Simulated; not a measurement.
# Br8C2, a composed functional: a self-consistent calculation at fixed positions

Program: an electronic-structure code (development build), plane waves with its own PAW datasets. The cell is a known structure type with other elements put in, then strained and with its atoms displaced. It was generated, and needn't be a real material.

## Input

Lengths are in Å, energies in eV and positions fractional. Keys for the starting density, mixing and convergence are left out.

```yaml
crystal:
  lattice:
    - [-0.047012, 6.148028, 0.077109]
    - [5.90663, -3.119911, -0.047368]
    - [0.147825, 2.942646, -10.156309]
  atoms:
    - { symbol: Br, position: [0.108997, 0.79735, 0.607692] }
    - { symbol: Br, position: [0.88653, 0.6682, 0.885556] }
    - { symbol: Br, position: [0.900773, 0.182172, 0.37758] }
    - { symbol: Br, position: [0.08323, 0.296711, 0.102825] }
    - { symbol: C, position: [0.227428, 0.243914, 0.255091] }
    - { symbol: C, position: [0.771538, 0.707942, 0.759812] }
    - { symbol: Br, position: [0.469209, 0.510263, 0.288942] }
    - { symbol: Br, position: [0.253437, 0.995894, 0.210716] }
    - { symbol: Br, position: [0.55469, 0.498294, 0.70464] }
    - { symbol: Br, position: [0.778057, 0.022836, 0.795118] }
kpoints:
  mp_grid: { grid: [4, 3, 2], shift: [0.0, 0.5, 0.5] }
magnetization:
  spin_polarized: false
scf:
  occupations: { method: fermi_dirac }
  lower_state_search: "off"
hamiltonian:
  pseudopotentials: { kind: paw }
  xc:
    exchange: { pbe: { weight: 1.0, kappa: 0.687, mu: 0.1323 } }
    correlation: pbe
basis:
  ecutwfc: 420
```

## Result

- Free energy: -22359.8361 eV per cell, -2235.9836 eV per atom (its zero depends on the PAW datasets)
- Energy extrapolated to zero smearing: -22359.8361 eV per cell
- Valence electrons: 64
- k-points at the start of the run: 12
- Spin: not polarised

Electrons near each atom are the smooth valence density's integral over a sphere (radii in Å: Br 1.40, C 1.06). The spheres may overlap, only waves up to 11 Å⁻¹ are summed, and the values aren't ionic charges.

| Atom | Electrons |
|---|---|
| Br 1 | 6.08 |
| Br 2 | 6.43 |
| Br 3 | 6.19 |
| Br 4 | 6.05 |
| C 5 | 4.11 |
| C 6 | 4.32 |
| Br 7 | 6.35 |
| Br 8 | 6.41 |
| Br 9 | 6.69 |
| Br 10 | 6.05 |

Long-wave Fourier components of the smooth valence density, as its integral over the cell times exp(-iG·r), in electrons:

| h k l | d, Å | Re | Im |
|---|---|---|---|
| 0 0 1 | 10.192 | 0.46 | -0.18 |
| 0 1 0 | 5.882 | -1.03 | -0.75 |
| 1 -1 0 | 5.335 | 15.2 | -0.98 |
| 1 -1 1 | 5.253 | 9.15 | 0.06 |
| 1 0 0 | 5.251 | 8.65 | 1.21 |
| 1 0 1 | 5.215 | -15.3 | 1.74 |
| 0 1 1 | 5.135 | -17.8 | -3.23 |
| 0 0 2 | 5.096 | -20.3 | 0.75 |
| 0 1 -1 | 5.055 | 16.7 | 1.00 |
| 1 -1 -1 | 4.332 | -5.18 | 1.14 |
| 1 0 -1 | 4.263 | 18.4 | 0.40 |
| 1 0 2 | 4.206 | -5.29 | -0.59 |
| 1 -1 2 | 4.203 | -17.7 | 2.28 |
| 0 1 2 | 3.886 | 0.63 | 0.56 |

This state isn't known to be the ground state.
